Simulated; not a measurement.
# Se2Sm2, r2SCAN: a self-consistent calculation at fixed positions

Program: an electronic-structure code (development build), plane waves with its own PAW datasets. The cell is a known structure type with other elements put in, at an estimated volume. It was generated, and needn't be a real material.

## Input

Lengths are in Å, energies in eV and positions fractional. Keys for the starting density, mixing and convergence are left out.

```yaml
crystal:
  lattice:
    - [2.994315, 5.98863, 2.994315]
    - [2.994315, 0.0, 2.994315]
    - [-2.994315, 0.0, 2.994315]
  atoms:
    - { symbol: Se, position: [0.0, 0.5, 0.5], spin: 0.0 }
    - { symbol: Se, position: [0.5, 0.5, 0.0], spin: 0.0 }
    - { symbol: Sm, position: [0.0, 0.0, 0.0], spin: 5.0 }
    - { symbol: Sm, position: [0.5, 0.0, 0.5], spin: 5.0 }
kpoints:
  mp_grid: { grid: [3, 5, 4], shift: [0.5, 0.5, 0.0] }
magnetization:
  spin_polarized: true
scf:
  occupations: { method: gaussian, width: 0.2772 }
hamiltonian:
  pseudopotentials: { kind: paw }
  xc: r2scan
basis:
  ecutwfc: 500
```

## Result

- Free energy: -27482.0010 eV per cell, -6870.5003 eV per atom (its zero depends on the PAW datasets)
- Energy extrapolated to zero smearing: -27481.9320 eV per cell
- Valence electrons: 64
- k-points at the start of the run: 24
- Spin: collinear
- Total spin moment of the cell: about 11.8 μB

Electrons near each atom are the smooth valence density's integral over a sphere (radii in Å: Se 1.40, Sm 1.40). The spheres may overlap, only waves up to 11 Å⁻¹ are summed, and the values aren't ionic charges. The spin moments are the program's own, from other spheres that don't overlap.

| Atom | Electrons | Spin moment, μB |
|---|---|---|
| Se 1 | 15.26 | -0.06 |
| Se 2 | 15.26 | -0.06 |
| Sm 3 | 13.75 | 5.70 |
| Sm 4 | 13.75 | 5.70 |

Long-wave Fourier components of the smooth valence density, as its integral over the cell times exp(-iG·r), in electrons:

| h k l | d, Å | Re | Im |
|---|---|---|---|
| 0 1 0 | 3.458 | -4.08 | 0.00 |
| 1 0 1 | 3.458 | -4.07 | 0.00 |
| 1 0 -1 | 3.458 | -4.07 | 0.00 |
| 2 1 0 | 3.458 | -4.08 | 0.00 |
| 2 0 0 | 2.994 | 39.5 | 0.00 |
| 1 1 1 | 2.994 | 39.5 | 0.00 |
| 1 1 -1 | 2.994 | 39.5 | 0.00 |
| 0 0 2 | 2.117 | 27.9 | 0.00 |
| 1 -1 1 | 2.117 | 27.8 | 0.00 |
| 1 -1 -1 | 2.117 | 27.8 | 0.00 |
| 2 2 0 | 2.117 | 27.9 | 0.00 |
| 3 1 1 | 2.117 | 27.8 | 0.00 |
| 3 1 -1 | 2.117 | 27.8 | 0.00 |
| 0 1 2 | 1.806 | -5.21 | 0.00 |

This state isn't known to be the ground state. An open f shell has many self-consistent states, and a run often ends in a higher one.
